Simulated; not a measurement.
# DyFe2Si2, r2SCAN: a self-consistent calculation at fixed positions

Program: an electronic-structure code (development build), plane waves with its own PAW datasets. The cell is a known structure type with other elements put in, at an estimated volume. It was generated, and needn't be a real material.

## Input

Lengths are in Å, energies in eV and positions fractional. Keys for the starting density, mixing and convergence are left out.

```yaml
crystal:
  lattice:
    - [0.0, 3.855189, 0.0]
    - [3.855189, 0.0, 0.0]
    - [1.927595, 1.927595, -5.145157]
  atoms:
    - { symbol: Dy, position: [0.0, 0.0, 0.0] }
    - { symbol: Fe, position: [0.75, 0.25, 0.5] }
    - { symbol: Fe, position: [0.25, 0.75, 0.5] }
    - { symbol: Si, position: [0.375, 0.375, 0.25] }
    - { symbol: Si, position: [0.625, 0.625, 0.75] }
kpoints:
  mp_grid: { grid: [5, 5, 4], shift: [0.0, 0.0, 0.5] }
magnetization:
  spin_polarized: false
scf:
  occupations: { method: fermi_dirac, width: 0.0253 }
  lower_state_search: standard
hamiltonian:
  pseudopotentials: { kind: paw }
  xc: r2scan
basis:
  ecutwfc: 500
```

## Result

- Free energy: -20865.0353 eV per cell, -4173.0071 eV per atom (its zero depends on the PAW datasets)
- Energy extrapolated to zero smearing: -20865.0123 eV per cell
- Valence electrons: 60
- k-points at the start of the run: 50 (the crystal's symmetry wasn't imposed)
- Spin: not polarised

Electrons near each atom are the smooth valence density's integral over a sphere (radii in Å: Dy 1.40, Fe 1.40, Si 1.40). The spheres may overlap, only waves up to 11 Å⁻¹ are summed, and the values aren't ionic charges.

| Atom | Electrons |
|---|---|
| Dy 1 | 17.87 |
| Fe 2 | 16.11 |
| Fe 3 | 16.11 |
| Si 4 | 3.84 |
| Si 5 | 3.84 |

Long-wave Fourier components of the smooth valence density, as its integral over the cell times exp(-iG·r), in electrons:

| h k l | d, Å | Re | Im |
|---|---|---|---|
| 0 0 1 | 5.145 | -11.8 | 0.00 |
| 0 1 1 | 3.610 | 11.8 | 0.00 |
| 1 0 1 | 3.610 | 11.8 | 0.00 |
| 0 1 0 | 3.610 | 11.8 | 0.00 |
| 1 0 0 | 3.610 | 11.8 | 0.00 |
| 1 -1 0 | 2.726 | -8.33 | 0.00 |
| 1 1 1 | 2.726 | -8.33 | 0.00 |
| 0 0 2 | 2.573 | 30.5 | 0.00 |
| 0 1 2 | 2.563 | 12.0 | 0.00 |
| 1 0 2 | 2.563 | 12.0 | 0.00 |
| 0 1 -1 | 2.563 | 12.0 | 0.00 |
| 1 0 -1 | 2.563 | 12.0 | 0.00 |
| 1 1 2 | 2.409 | 30.2 | 0.00 |
| 1 -1 1 | 2.409 | 30.2 | 0.00 |

This state isn't known to be the ground state.
